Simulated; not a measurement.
# GdNi2Ge2, r2SCAN: a self-consistent calculation at fixed positions

Program: an electronic-structure code (development build), plane waves with its own PAW datasets. The cell is disordered. It was generated, and needn't be a real material.

## Input

Lengths are in Å, energies in eV and positions fractional. Keys for the starting density, mixing and convergence are left out.

```yaml
crystal:
  lattice:
    - [3.827681, 0.371792, -0.223284]
    - [-0.47459, 4.697579, -0.118014]
    - [0.044615, 0.06674, 5.056439]
  atoms:
    - { symbol: Gd, position: [0.788981, 0.708853, 0.384847] }
    - { symbol: Ni, position: [0.145794, 0.166992, 0.120835] }
    - { symbol: Ni, position: [0.629361, 0.975247, 0.879282] }
    - { symbol: Ge, position: [0.124614, 0.624429, 0.898961] }
    - { symbol: Ge, position: [0.316592, 0.292331, 0.574699] }
kpoints:
  mp_grid: { grid: [5, 4, 4], shift: [0.5, 0.5, 0.5] }
magnetization:
  spin_polarized: false
scf:
  occupations: { method: fermi_dirac }
  lower_state_search: standard
hamiltonian:
  pseudopotentials: { kind: paw }
  xc: r2scan
basis:
  ecutwfc: 500
```

## Result

- Free energy: -29635.4694 eV per cell, -5927.0939 eV per atom (its zero depends on the PAW datasets)
- Energy extrapolated to zero smearing: -29635.3802 eV per cell
- Valence electrons: 82
- k-points at the start of the run: 40
- Spin: not polarised

Electrons near each atom are the smooth valence density's integral over a sphere (radii in Å: Gd 1.40, Ni 1.38, Ge 1.40). The spheres may overlap, only waves up to 11 Å⁻¹ are summed, and the values aren't ionic charges.

| Atom | Electrons |
|---|---|
| Gd 1 | 15.88 |
| Ni 2 | 17.62 |
| Ni 3 | 17.70 |
| Ge 4 | 13.13 |
| Ge 5 | 13.05 |

Long-wave Fourier components of the smooth valence density, as its integral over the cell times exp(-iG·r), in electrons:

| h k l | d, Å | Re | Im |
|---|---|---|---|
| 0 0 1 | 5.051 | 11.7 | 3.02 |
| 0 1 0 | 4.723 | 8.62 | -0.90 |
| 1 0 0 | 3.848 | 5.21 | -6.48 |
| 0 1 -1 | 3.472 | 17.0 | -2.29 |
| 0 1 1 | 3.428 | 11.8 | 0.20 |
| 1 0 -1 | 3.134 | 5.81 | 5.75 |
| 1 0 1 | 2.992 | 6.80 | -17.5 |
| 1 -1 0 | 2.987 | 14.8 | 6.52 |
| 1 1 0 | 2.979 | -34.1 | 11.4 |
| 1 1 -1 | 2.618 | 23.5 | -0.07 |
| 1 -1 -1 | 2.605 | -8.79 | 33.5 |
| 1 -1 1 | 2.539 | -24.9 | -6.78 |
| 0 0 2 | 2.525 | 10.1 | 10.1 |
| 1 1 1 | 2.516 | -18.7 | -1.30 |

This state isn't known to be the ground state.
